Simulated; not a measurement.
# Ni4C4Gd4Ce4, a composed functional: a self-consistent calculation at fixed positions

Program: an electronic-structure code (development build), plane waves with its own PAW datasets. The cell is a known structure type with other elements put in, at an estimated volume. It was generated, and needn't be a real material.

## Input

Lengths are in Å, energies in eV and positions fractional. Keys for the starting density, mixing and convergence are left out.

```yaml
crystal:
  lattice:
    - [7.348939, 0.0, 0.0]
    - [0.0, 8.575455, 0.0]
    - [0.0, 0.0, 4.46541]
  atoms:
    - { symbol: Ni, position: [0.7868, 0.8999, 0.233] }
    - { symbol: Ni, position: [0.2132, 0.1001, 0.733] }
    - { symbol: Ni, position: [0.7132, 0.3999, 0.733] }
    - { symbol: Ni, position: [0.2868, 0.6001, 0.233] }
    - { symbol: C, position: [0.4325, 0.0757, 0.768] }
    - { symbol: C, position: [0.5675, 0.9243, 0.268] }
    - { symbol: C, position: [0.0675, 0.5757, 0.268] }
    - { symbol: C, position: [0.9325, 0.4243, 0.768] }
    - { symbol: Gd, position: [0.6729, 0.5753, 0.259] }
    - { symbol: Gd, position: [0.3271, 0.4247, 0.759] }
    - { symbol: Gd, position: [0.8271, 0.0753, 0.759] }
    - { symbol: Gd, position: [0.1729, 0.9247, 0.259] }
    - { symbol: Ce, position: [0.01, 0.3063, 0.211] }
    - { symbol: Ce, position: [0.99, 0.6937, 0.711] }
    - { symbol: Ce, position: [0.49, 0.8063, 0.711] }
    - { symbol: Ce, position: [0.51, 0.1937, 0.211] }
kpoints:
  mp_grid: { grid: [3, 2, 4], shift: [0.5, 0.5, 0.0] }
magnetization:
  spin_polarized: false
scf:
  occupations: { method: fermi_dirac }
  lower_state_search: "off"
hamiltonian:
  pseudopotentials: { kind: paw }
  xc: { exchange: b88, correlation: lyp }
basis:
  ecutwfc: 420
```

## Result

- Free energy: -88163.9495 eV per cell, -5510.2468 eV per atom (its zero depends on the PAW datasets)
- Energy extrapolated to zero smearing: -88162.6805 eV per cell
- Valence electrons: 208
- k-points at the start of the run: 6
- Spin: not polarised

Electrons near each atom are the smooth valence density's integral over a sphere (radii in Å: Ni 1.38, C 1.06, Gd 1.40, Ce 1.40). The spheres may overlap, only waves up to 11 Å⁻¹ are summed, and the values aren't ionic charges.

| Atom | Electrons |
|---|---|
| Ni 1 | 18.44 |
| Ni 2 | 18.44 |
| Ni 3 | 18.44 |
| Ni 4 | 18.44 |
| C 5 | 4.08 |
| C 6 | 4.08 |
| C 7 | 4.08 |
| C 8 | 4.08 |
| Gd 9 | 16.06 |
| Gd 10 | 16.06 |
| Gd 11 | 16.06 |
| Gd 12 | 16.06 |
| Ce 13 | 9.62 |
| Ce 14 | 9.62 |
| Ce 15 | 9.62 |
| Ce 16 | 9.62 |

Long-wave Fourier components of the smooth valence density, as its integral over the cell times exp(-iG·r), in electrons:

| h k l | d, Å | Re | Im |
|---|---|---|---|
| 1 1 0 | 5.580 | 13.5 | 0.00 |
| 1 -1 0 | 5.580 | 13.5 | 0.00 |
| 0 2 0 | 4.288 | 35.9 | 0.00 |
| 0 1 1 | 3.961 | 40.2 | -4.38 |
| 0 1 -1 | 3.961 | -40.2 | -4.38 |
| 1 2 0 | 3.704 | -22.7 | 0.00 |
| 1 -2 0 | 3.704 | 22.7 | 0.00 |
| 2 0 0 | 3.675 | -48.5 | 0.00 |
| 1 1 1 | 3.486 | 12.9 | 6.72 |
| 1 1 -1 | 3.486 | -12.9 | 6.72 |
| 1 -1 1 | 3.486 | 12.9 | 6.72 |
| 1 -1 -1 | 3.486 | -12.9 | 6.72 |
| 2 1 0 | 3.377 | 3.30 | 0.00 |
| 2 -1 0 | 3.377 | -3.30 | 0.00 |

A later search on this cell and these settings reached a state 5.3 meV per atom lower, so the state above isn't the ground state.
